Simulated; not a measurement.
# WF2, BLYP: a self-consistent calculation at fixed positions

Program: an electronic-structure code (development build), plane waves with its own PAW datasets. The system is an isolated atom, molecule or cluster in a periodic box.

## Input

Lengths are in Å, energies in eV and positions fractional. Keys for the starting density, mixing and convergence are left out.

```yaml
crystal:
  lattice:
    - [11.425766, 0.0, 0.0]
    - [0.0, 11.425766, 0.0]
    - [0.0, 0.0, 11.425766]
  atoms:
    - { symbol: W, position: [0.5, 0.5, 0.5] }
    - { symbol: F, position: [0.651569225, 0.5, 0.605148197] }
    - { symbol: F, position: [0.348430775, 0.5, 0.605148197] }
kpoints:
  mp_grid: { grid: [1, 1, 1], shift: [0.0, 0.0, 0.0] }
magnetization:
  spin_polarized: false
scf:
  occupations: { method: fermi_dirac }
  lower_state_search: "off"
hamiltonian:
  pseudopotentials: { kind: paw }
  xc: blyp
basis:
  ecutwfc: 420
```

## Result

- Free energy: -12024.6127 eV per cell, -4008.2042 eV per atom (its zero depends on the PAW datasets)
- Energy extrapolated to zero smearing: -12024.4193 eV per cell
- Valence electrons: 28
- k-points at the start of the run: 1
- Spin: not polarised

Electrons near each atom are the smooth valence density's integral over a sphere (radii in Å: W 1.40, F 0.96). The spheres may overlap, only waves up to 11 Å⁻¹ are summed, and the values aren't ionic charges.

| Atom | Electrons |
|---|---|
| W 1 | 11.77 |
| F 2 | 6.57 |
| F 3 | 6.57 |

Long-wave Fourier components of the smooth valence density, as its integral over the cell times exp(-iG·r), in electrons:

| h k l | d, Å | Re | Im |
|---|---|---|---|
| 0 0 1 | 11.426 | -24.0 | 8.70 |
| 0 1 0 | 11.426 | -26.9 | 0.00 |
| 1 0 0 | 11.426 | -21.1 | 0.00 |
| 0 1 1 | 8.079 | 23.1 | -8.53 |
| 0 1 -1 | 8.079 | 23.1 | 8.53 |
| 1 0 1 | 8.079 | 18.6 | -4.91 |
| 1 0 -1 | 8.079 | 18.6 | 4.91 |
| 1 1 0 | 8.079 | 20.2 | 0.00 |
| 1 -1 0 | 8.079 | 20.2 | 0.00 |
| 1 1 1 | 6.597 | -17.8 | 4.82 |
| 1 1 -1 | 6.597 | -17.8 | -4.82 |
| 1 -1 1 | 6.597 | -17.8 | 4.82 |
| 1 -1 -1 | 6.597 | -17.8 | -4.82 |
| 0 0 2 | 5.713 | 14.3 | -12.9 |

This state isn't known to be the ground state.
